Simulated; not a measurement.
# O6B2Sc2, r2SCAN: a self-consistent calculation at fixed positions

Program: an electronic-structure code (development build), plane waves with its own PAW datasets. The cell matches entry 2018876 of the Crystallography Open Database, at 0.966 times its volume per atom.

## Input

Lengths are in Å, energies in eV and positions fractional. Keys for the starting density, mixing and convergence are left out.

```yaml
crystal:
  lattice:
    - [2.3468229, 1.35493929, 5.02909122]
    - [-2.3468229, 1.35493929, 5.02909122]
    - [0.0, -2.70987858, 5.02909122]
  atoms:
    - { symbol: O, position: [0.96038, 0.53962, 0.25] }
    - { symbol: O, position: [0.25, 0.96038, 0.53962] }
    - { symbol: O, position: [0.53962, 0.25, 0.96038] }
    - { symbol: O, position: [0.03962, 0.46038, 0.75] }
    - { symbol: O, position: [0.75, 0.03962, 0.46038] }
    - { symbol: O, position: [0.46038, 0.75, 0.03962] }
    - { symbol: B, position: [0.25, 0.25, 0.25] }
    - { symbol: B, position: [0.75, 0.75, 0.75] }
    - { symbol: Sc, position: [0.0, 0.0, 0.0] }
    - { symbol: Sc, position: [0.5, 0.5, 0.5] }
kpoints:
  mp_grid: { grid: [5, 5, 5], shift: [0.0, 0.0, 0.0] }
magnetization:
  spin_polarized: false
scf:
  occupations: { method: fermi_dirac }
  lower_state_search: "off"
hamiltonian:
  pseudopotentials: { kind: paw }
  xc: r2scan
basis:
  ecutwfc: 500
```

## Result

- Free energy: -8022.8298 eV per cell, -802.2830 eV per atom (its zero depends on the PAW datasets)
- Energy extrapolated to zero smearing: -8022.8298 eV per cell
- Valence electrons: 64
- k-points at the start of the run: 19
- Spin: not polarised

Electrons near each atom are the smooth valence density's integral over a sphere (radii in Å: O 0.95, B 1.15, Sc 1.40). The spheres may overlap, only waves up to 11 Å⁻¹ are summed, and the values aren't ionic charges.

| Atom | Electrons |
|---|---|
| O 1 | 5.98 |
| O 2 | 5.98 |
| O 3 | 5.98 |
| O 4 | 5.98 |
| O 5 | 5.98 |
| O 6 | 5.98 |
| B 7 | 5.56 |
| B 8 | 5.56 |
| Sc 9 | 9.97 |
| Sc 10 | 9.97 |

Long-wave Fourier components of the smooth valence density, as its integral over the cell times exp(-iG·r), in electrons:

| h k l | d, Å | Re | Im |
|---|---|---|---|
| 0 1 1 | 3.578 | 6.22 | 0.00 |
| 1 0 1 | 3.578 | 6.22 | 0.00 |
| 1 1 0 | 3.578 | 6.22 | 0.00 |
| 1 1 2 | 2.765 | 18.0 | 0.00 |
| 1 2 1 | 2.765 | 18.0 | 0.00 |
| 2 1 1 | 2.765 | 18.0 | 0.00 |
| 2 2 2 | 2.514 | -15.2 | 0.00 |
| 0 1 -1 | 2.347 | 1.03 | 0.00 |
| 1 0 -1 | 2.347 | 1.03 | 0.00 |
| 1 -1 0 | 2.347 | 1.03 | 0.00 |
| 0 1 2 | 2.127 | 16.2 | 0.00 |
| 1 0 2 | 2.127 | -16.2 | 0.00 |
| 0 2 1 | 2.127 | -16.2 | 0.00 |
| 2 0 1 | 2.127 | 16.2 | 0.00 |

This state isn't known to be the ground state.
